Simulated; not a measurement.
# ThPb3, r2SCAN: a self-consistent calculation at fixed positions

Program: an electronic-structure code (development build), plane waves with its own PAW datasets. The cell is a known structure type with other elements put in, then strained and with its atoms displaced. It was generated, and needn't be a real material.

## Input

Lengths are in Å, energies in eV and positions fractional. Keys for the starting density, mixing and convergence are left out.

```yaml
crystal:
  lattice:
    - [5.202471, 0.035531, -0.014829]
    - [0.035531, 5.215683, 0.018606]
    - [-0.014829, 0.018606, 5.1971]
  atoms:
    - { symbol: Th, position: [0.959983, 0.013204, 0.000361] }
    - { symbol: Pb, position: [0.964482, 0.538229, 0.54301] }
    - { symbol: Pb, position: [0.509974, 0.007429, 0.480921] }
    - { symbol: Pb, position: [0.501482, 0.500909, 0.017053] }
kpoints:
  mp_grid: { grid: [4, 4, 4], shift: [0.0, 0.0, 0.0] }
magnetization:
  spin_polarized: false
scf:
  occupations: { method: fermi_dirac }
  lower_state_search: "off"
hamiltonian:
  pseudopotentials: { kind: paw }
  xc: r2scan
basis:
  ecutwfc: 500
```

## Result

- Free energy: -49007.6595 eV per cell, -12251.9149 eV per atom (its zero depends on the PAW datasets)
- Energy extrapolated to zero smearing: -49007.6055 eV per cell
- Valence electrons: 54
- k-points at the start of the run: 36
- Spin: not polarised

Electrons near each atom are the smooth valence density's integral over a sphere (radii in Å: Th 1.40, Pb 1.40). The spheres may overlap, only waves up to 11 Å⁻¹ are summed, and the values aren't ionic charges.

| Atom | Electrons |
|---|---|
| Th 1 | 8.36 |
| Pb 2 | 11.99 |
| Pb 3 | 12.00 |
| Pb 4 | 11.99 |

Long-wave Fourier components of the smooth valence density, as its integral over the cell times exp(-iG·r), in electrons:

| h k l | d, Å | Re | Im |
|---|---|---|---|
| 0 1 0 | 5.215 | -3.02 | 1.54 |
| 1 0 0 | 5.202 | -3.81 | 5.22 |
| 0 0 1 | 5.197 | -2.89 | 0.44 |
| 1 1 0 | 3.708 | -3.84 | 1.97 |
| 0 1 1 | 3.695 | -4.92 | -4.48 |
| 1 0 -1 | 3.687 | -3.05 | -5.44 |
| 0 1 -1 | 3.668 | -3.69 | 0.43 |
| 1 0 1 | 3.666 | -3.95 | 3.34 |
| 1 -1 0 | 3.658 | -3.23 | -2.16 |
| 1 1 1 | 3.020 | 25.9 | -2.31 |
| 1 1 -1 | 3.017 | 25.8 | 1.53 |
| 1 -1 -1 | 3.004 | 23.9 | 6.01 |
| 1 -1 1 | 2.979 | 25.5 | 2.59 |
| 0 2 0 | 2.608 | 20.9 | -4.01 |

This state isn't known to be the ground state.
